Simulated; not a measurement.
# Rh4O8Ru2, a composed functional: a self-consistent calculation at fixed positions

Program: an electronic-structure code (development build), plane waves with its own PAW datasets. The cell is a slab in vacuum. It was generated, and needn't be a real material.

## Input

Lengths are in Å, energies in eV and positions fractional. Keys for the starting density, mixing and convergence are left out.

```yaml
crystal:
  lattice:
    - [5.912725, 0.0, 0.0]
    - [2.800563, -5.227378, 0.0]
    - [0.0, 0.0, 12.52367]
  atoms:
    - { symbol: Rh, position: [0.645908, 0.666107, 0.040342] }
    - { symbol: Rh, position: [0.81857, 0.816593, 0.256231] }
    - { symbol: Rh, position: [0.187157, 0.657838, 0.057136] }
    - { symbol: Rh, position: [0.664447, 0.14468, 0.04565] }
    - { symbol: O, position: [0.710232, 0.688688, 0.347333] }
    - { symbol: O, position: [0.161334, 0.173923, 0.348925] }
    - { symbol: O, position: [0.175781, 0.675654, 0.360676] }
    - { symbol: O, position: [0.958549, 0.476671, 0.155425] }
    - { symbol: O, position: [0.50836, 0.495775, 0.143081] }
    - { symbol: O, position: [0.010478, 0.988757, 0.149028] }
    - { symbol: O, position: [0.686581, 0.146323, 0.352744] }
    - { symbol: O, position: [0.53933, 0.981671, 0.13962] }
    - { symbol: Ru, position: [0.185848, 0.132575, 0.208057] }
    - { symbol: Ru, position: [0.526419, 0.45713, 0.306445] }
kpoints:
  mp_grid: { grid: [4, 4, 1], shift: [0.0, 0.0, 0.0] }
magnetization:
  spin_polarized: false
scf:
  occupations: { method: fermi_dirac, width: 0.0601 }
  lower_state_search: "off"
hamiltonian:
  pseudopotentials: { kind: paw }
  xc: { exchange: r2scan, correlation: pbesol }
basis:
  ecutwfc: 500
```

## Result

- Free energy: -42026.6049 eV per cell, -3001.9003 eV per atom (its zero depends on the PAW datasets)
- Energy extrapolated to zero smearing: -42026.5541 eV per cell
- Valence electrons: 148
- k-points at the start of the run: 10
- Spin: not polarised

Electrons near each atom are the smooth valence density's integral over a sphere (radii in Å: Rh 1.40, O 0.95, Ru 1.40). The spheres may overlap, only waves up to 11 Å⁻¹ are summed, and the values aren't ionic charges.

| Atom | Electrons |
|---|---|
| Rh 1 | 16.13 |
| Rh 2 | 16.91 |
| Rh 3 | 16.09 |
| Rh 4 | 16.23 |
| O 5 | 5.77 |
| O 6 | 5.54 |
| O 7 | 5.48 |
| O 8 | 5.64 |
| O 9 | 5.68 |
| O 10 | 5.78 |
| O 11 | 5.71 |
| O 12 | 5.77 |
| Ru 13 | 15.92 |
| Ru 14 | 15.48 |

Long-wave Fourier components of the smooth valence density, as its integral over the cell times exp(-iG·r), in electrons:

| h k l | d, Å | Re | Im |
|---|---|---|---|
| 0 0 1 | 12.524 | 45.0 | -98.0 |
| 0 0 2 | 6.262 | -12.4 | -22.1 |
| 0 1 0 | 5.227 | -2.99 | 13.9 |
| 1 0 0 | 5.212 | -10.4 | 16.8 |
| 1 1 0 | 5.080 | 5.14 | 11.7 |
| 0 1 1 | 4.824 | 4.93 | 8.67 |
| 0 1 -1 | 4.824 | -4.80 | 11.0 |
| 1 0 1 | 4.812 | 1.27 | 8.75 |
| 1 0 -1 | 4.812 | -14.2 | 5.74 |
| 1 1 1 | 4.708 | 6.74 | 5.41 |
| 1 1 -1 | 4.708 | -1.81 | 4.68 |
| 0 0 3 | 4.175 | 27.9 | -18.4 |
| 0 1 2 | 4.013 | -4.52 | 1.63 |
| 0 1 -2 | 4.013 | -10.6 | 14.1 |

This state isn't known to be the ground state.
